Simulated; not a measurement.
# Na2Al2As2, a composed functional: a self-consistent calculation at fixed positions

Program: an electronic-structure code (development build), plane waves with its own PAW datasets. The cell is a known structure type with other elements put in, at an estimated volume. It was generated, and needn't be a real material.

## Input

Lengths are in Å, energies in eV and positions fractional. Keys for the starting density, mixing and convergence are left out.

```yaml
crystal:
  lattice:
    - [4.010418, 0.0, 0.0]
    - [-2.005209, 3.473127, 0.0]
    - [0.0, 0.0, 9.394037]
  atoms:
    - { symbol: Na, position: [0.0, 0.0, 0.0] }
    - { symbol: Na, position: [0.0, 0.0, 0.5] }
    - { symbol: Al, position: [0.3333, 0.6667, 0.75] }
    - { symbol: Al, position: [0.6666, 0.3333, 0.25] }
    - { symbol: As, position: [0.3333, 0.6667, 0.25] }
    - { symbol: As, position: [0.6666, 0.3333, 0.75] }
kpoints:
  mp_grid: { grid: [5, 5, 2], shift: [0.0, 0.0, 0.0] }
magnetization:
  spin_polarized: false
scf:
  occupations: { method: fermi_dirac }
  lower_state_search: "off"
hamiltonian:
  pseudopotentials: { kind: paw }
  xc: { exchange: slater, correlation: vwn5 }
basis:
  ecutwfc: 420
```

## Result

- Free energy: -13508.1122 eV per cell, -2251.3520 eV per atom (its zero depends on the PAW datasets)
- Energy extrapolated to zero smearing: -13508.0585 eV per cell
- Valence electrons: 54
- k-points at the start of the run: 18
- Spin: not polarised

Electrons near each atom are the smooth valence density's integral over a sphere (radii in Å: Na 1.40, Al 1.40, As 1.40). The spheres may overlap, only waves up to 11 Å⁻¹ are summed, and the values aren't ionic charges.

| Atom | Electrons |
|---|---|
| Na 1 | 8.27 |
| Na 2 | 8.27 |
| Al 3 | 2.42 |
| Al 4 | 2.42 |
| As 5 | 14.37 |
| As 6 | 14.37 |

Long-wave Fourier components of the smooth valence density, as its integral over the cell times exp(-iG·r), in electrons:

| h k l | d, Å | Re | Im |
|---|---|---|---|
| 0 0 2 | 4.697 | -12.7 | 0.00 |
| 0 1 0 | 3.473 | 2.12 | 0.00 |
| 1 0 0 | 3.473 | 2.11 | 0.00 |
| 1 -1 0 | 3.473 | 2.11 | 0.00 |
| 0 1 1 | 3.258 | 17.3 | 0.00 |
| 0 1 -1 | 3.258 | -17.3 | 0.00 |
| 1 0 1 | 3.258 | -17.3 | -0.01 |
| 1 0 -1 | 3.258 | 17.3 | 0.01 |
| 1 -1 1 | 3.258 | 17.3 | 0.01 |
| 1 -1 -1 | 3.258 | -17.3 | -0.01 |
| 0 1 2 | 2.793 | 22.8 | 0.00 |
| 0 1 -2 | 2.793 | 22.8 | 0.00 |
| 1 0 2 | 2.793 | 22.8 | 0.00 |
| 1 0 -2 | 2.793 | 22.8 | 0.00 |

This state isn't known to be the ground state.
